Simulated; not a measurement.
# As2H2Sr, PBE: a self-consistent calculation at fixed positions

Program: an electronic-structure code (development build), plane waves with its own PAW datasets. The cell is a known structure type with other elements put in, at an estimated volume. It was generated, and needn't be a real material.

## Input

Lengths are in Å, energies in eV and positions fractional. Keys for the starting density, mixing and convergence are left out.

```yaml
crystal:
  lattice:
    - [2.263174, 3.919929, 0.0]
    - [-2.263174, 3.919929, 0.0]
    - [0.0, 0.0, 4.841415]
  atoms:
    - { symbol: As, position: [0.3333, 0.3334, 0.4656] }
    - { symbol: As, position: [0.6667, 0.6666, 0.5344] }
    - { symbol: H, position: [0.3333, 0.3334, 0.1067] }
    - { symbol: H, position: [0.6667, 0.6666, 0.8933] }
    - { symbol: Sr, position: [0.0, 0.0, 0.0] }
kpoints:
  mp_grid: { grid: [5, 5, 4], shift: [0.0, 0.0, 0.0] }
magnetization:
  spin_polarized: false
scf:
  occupations: { method: tetrahedron }
  lower_state_search: "off"
hamiltonian:
  pseudopotentials: { kind: paw }
  xc: pbe
basis:
  ecutwfc: 420
```

## Result

- Free energy: -13288.1670 eV per cell, -2657.6334 eV per atom (its zero depends on the PAW datasets)
- Valence electrons: 42
- k-points at the start of the run: 33
- Spin: not polarised

Electrons near each atom are the smooth valence density's integral over a sphere (radii in Å: As 1.40, H 0.66, Sr 1.40). The spheres may overlap, only waves up to 11 Å⁻¹ are summed, and the values aren't ionic charges.

| Atom | Electrons |
|---|---|
| As 1 | 14.05 |
| As 2 | 14.05 |
| H 3 | 0.64 |
| H 4 | 0.64 |
| Sr 5 | 8.01 |

Long-wave Fourier components of the smooth valence density, as its integral over the cell times exp(-iG·r), in electrons:

| h k l | d, Å | Re | Im |
|---|---|---|---|
| 0 0 1 | 4.841 | -16.3 | 0.00 |
| 0 1 0 | 3.920 | -6.44 | 0.00 |
| 1 0 0 | 3.920 | -6.43 | 0.00 |
| 1 1 0 | 3.920 | -6.43 | 0.00 |
| 0 1 1 | 3.046 | 9.57 | 0.00 |
| 0 1 -1 | 3.046 | 18.4 | 0.00 |
| 1 0 1 | 3.046 | 9.56 | 0.00 |
| 1 0 -1 | 3.046 | 18.4 | 0.00 |
| 1 1 1 | 3.046 | 18.4 | 0.00 |
| 1 1 -1 | 3.046 | 9.56 | 0.00 |
| 0 0 2 | 2.421 | 19.3 | 0.00 |
| 1 -1 0 | 2.263 | 20.1 | 0.00 |
| 1 2 0 | 2.263 | 20.1 | 0.00 |
| 2 1 0 | 2.263 | 20.1 | 0.00 |

This state isn't known to be the ground state.
